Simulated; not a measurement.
# La3IO, a composed functional: a self-consistent calculation at fixed positions

Program: an electronic-structure code (development build), plane waves with its own PAW datasets. The cell is a known structure type with other elements put in, then strained and with its atoms displaced. It was generated, and needn't be a real material.

## Input

Lengths are in Å, energies in eV and positions fractional. Keys for the starting density, mixing and convergence are left out.

```yaml
crystal:
  lattice:
    - [4.988905, 0.035622, 0.012451]
    - [0.035622, 5.066884, -0.012869]
    - [0.012451, -0.012869, 5.050073]
  atoms:
    - { symbol: La, position: [0.505216, 0.019425, 0.026635] }
    - { symbol: La, position: [0.019485, 0.463929, 0.031786] }
    - { symbol: La, position: [0.998931, 0.03208, 0.481147] }
    - { symbol: I, position: [0.499114, 0.481094, 0.513732] }
    - { symbol: O, position: [0.968363, 0.977039, 0.942351] }
kpoints:
  mp_grid: { grid: [4, 4, 4], shift: [0.5, 0.0, 0.5] }
magnetization:
  spin_polarized: false
scf:
  occupations: { method: fermi_dirac }
  lower_state_search: "off"
hamiltonian:
  pseudopotentials: { kind: paw }
  xc:
    exchange: { pbe: { weight: 1.0, kappa: 1.229, mu: 0.2271 } }
    correlation: pbe
basis:
  ecutwfc: 420
```

## Result

- Free energy: -26893.4088 eV per cell, -5378.6818 eV per atom (its zero depends on the PAW datasets)
- Energy extrapolated to zero smearing: -26893.3303 eV per cell
- Valence electrons: 56
- k-points at the start of the run: 32
- Spin: not polarised

Electrons near each atom are the smooth valence density's integral over a sphere (radii in Å: La 1.40, I 1.40, O 0.95). The spheres may overlap, only waves up to 11 Å⁻¹ are summed, and the values aren't ionic charges.

| Atom | Electrons |
|---|---|
| La 1 | 8.42 |
| La 2 | 8.42 |
| La 3 | 8.44 |
| I 4 | 15.09 |
| O 5 | 5.68 |

Long-wave Fourier components of the smooth valence density, as its integral over the cell times exp(-iG·r), in electrons:

| h k l | d, Å | Re | Im |
|---|---|---|---|
| 0 1 0 | 5.066 | -0.87 | -5.05 |
| 0 0 1 | 5.050 | -1.39 | -0.56 |
| 1 0 0 | 4.989 | -1.07 | 0.37 |
| 0 1 -1 | 3.586 | 11.6 | 1.00 |
| 1 1 0 | 3.580 | 10.8 | 2.32 |
| 0 1 1 | 3.567 | 10.4 | 1.56 |
| 1 0 1 | 3.558 | 10.3 | 0.41 |
| 1 0 -1 | 3.540 | 11.1 | 0.54 |
| 1 -1 0 | 3.530 | 11.3 | 1.38 |
| 1 1 -1 | 2.921 | -16.3 | -2.12 |
| 1 1 1 | 2.921 | -17.7 | 4.34 |
| 1 -1 1 | 2.903 | -16.1 | 4.77 |
| 1 -1 -1 | 2.883 | -16.5 | -1.81 |
| 0 2 0 | 2.533 | 20.1 | 2.49 |

This state isn't known to be the ground state.
